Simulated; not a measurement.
# OsCaBa2O6, PBE: a self-consistent calculation at fixed positions

Program: an electronic-structure code (development build), plane waves with its own PAW datasets. The cell is a known structure type with other elements put in, at an estimated volume. It was generated, and needn't be a real material.

## Input

Lengths are in Å, energies in eV and positions fractional. Keys for the starting density, mixing and convergence are left out.

```yaml
crystal:
  lattice:
    - [0.0, 4.22390296, 4.22390296]
    - [4.22390296, 0.0, 4.22390296]
    - [4.22390296, 4.22390296, 0.0]
  atoms:
    - { symbol: Os, position: [0.0, 0.0, 0.0], spin: 2.0 }
    - { symbol: Ca, position: [0.5, 0.5, 0.5] }
    - { symbol: Ba, position: [0.25, 0.25, 0.25] }
    - { symbol: Ba, position: [0.75, 0.75, 0.75] }
    - { symbol: O, position: [0.769892564, 0.230107436, 0.230107436] }
    - { symbol: O, position: [0.230107436, 0.769892564, 0.769892564] }
    - { symbol: O, position: [0.230107436, 0.769892564, 0.230107436] }
    - { symbol: O, position: [0.769892564, 0.230107436, 0.769892564] }
    - { symbol: O, position: [0.230107436, 0.230107436, 0.769892564] }
    - { symbol: O, position: [0.769892564, 0.769892564, 0.230107436] }
kpoints:
  mp_grid: { grid: [4, 4, 4], shift: [0.0, 0.0, 0.0] }
magnetization:
  spin_polarized: true
scf:
  occupations: { method: fermi_dirac, width: 0.0171 }
hamiltonian:
  pseudopotentials: { kind: paw }
  xc: pbe
basis:
  ecutwfc: 420
```

## Result

- Free energy: -28513.2067 eV per cell, -2851.3207 eV per atom (its zero depends on the PAW datasets)
- Energy extrapolated to zero smearing: -28513.2036 eV per cell
- Valence electrons: 82
- k-points at the start of the run: 8
- Spin: collinear
- Total spin moment of the cell: about 1.9 μB

Electrons near each atom are the smooth valence density's integral over a sphere (radii in Å: Os 1.40, Ca 1.40, Ba 1.40, O 0.95). The spheres may overlap, only waves up to 11 Å⁻¹ are summed, and the values aren't ionic charges. The spin moments are the program's own, from other spheres that don't overlap.

| Atom | Electrons | Spin moment, μB |
|---|---|---|
| Os 1 | 15.61 | 0.81 |
| Ca 2 | 8.78 | 0.01 |
| Ba 3 | 7.35 | 0.01 |
| Ba 4 | 7.35 | 0.01 |
| O 5 | 5.68 | 0.07 |
| O 6 | 5.68 | 0.07 |
| O 7 | 5.68 | 0.07 |
| O 8 | 5.68 | 0.07 |
| O 9 | 5.68 | 0.07 |
| O 10 | 5.68 | 0.07 |

Long-wave Fourier components of the smooth valence density, as its integral over the cell times exp(-iG·r), in electrons:

| h k l | d, Å | Re | Im |
|---|---|---|---|
| 0 1 0 | 4.877 | 8.75 | 0.00 |
| 1 0 0 | 4.877 | 8.75 | 0.00 |
| 1 1 1 | 4.877 | 8.75 | 0.00 |
| 0 0 1 | 4.877 | 8.75 | 0.00 |
| 0 1 1 | 4.224 | 18.4 | 0.00 |
| 1 0 1 | 4.224 | 18.4 | 0.00 |
| 1 1 0 | 4.224 | 18.4 | 0.00 |
| 1 2 1 | 2.987 | 12.7 | 0.00 |
| 1 -1 0 | 2.987 | 12.7 | 0.00 |
| 2 1 1 | 2.987 | 12.7 | 0.00 |
| 0 1 -1 | 2.987 | 12.7 | 0.00 |
| 1 0 -1 | 2.987 | 12.7 | 0.00 |
| 1 1 2 | 2.987 | 12.7 | 0.00 |
| 0 2 1 | 2.547 | 1.52 | 0.00 |

This state isn't known to be the ground state.
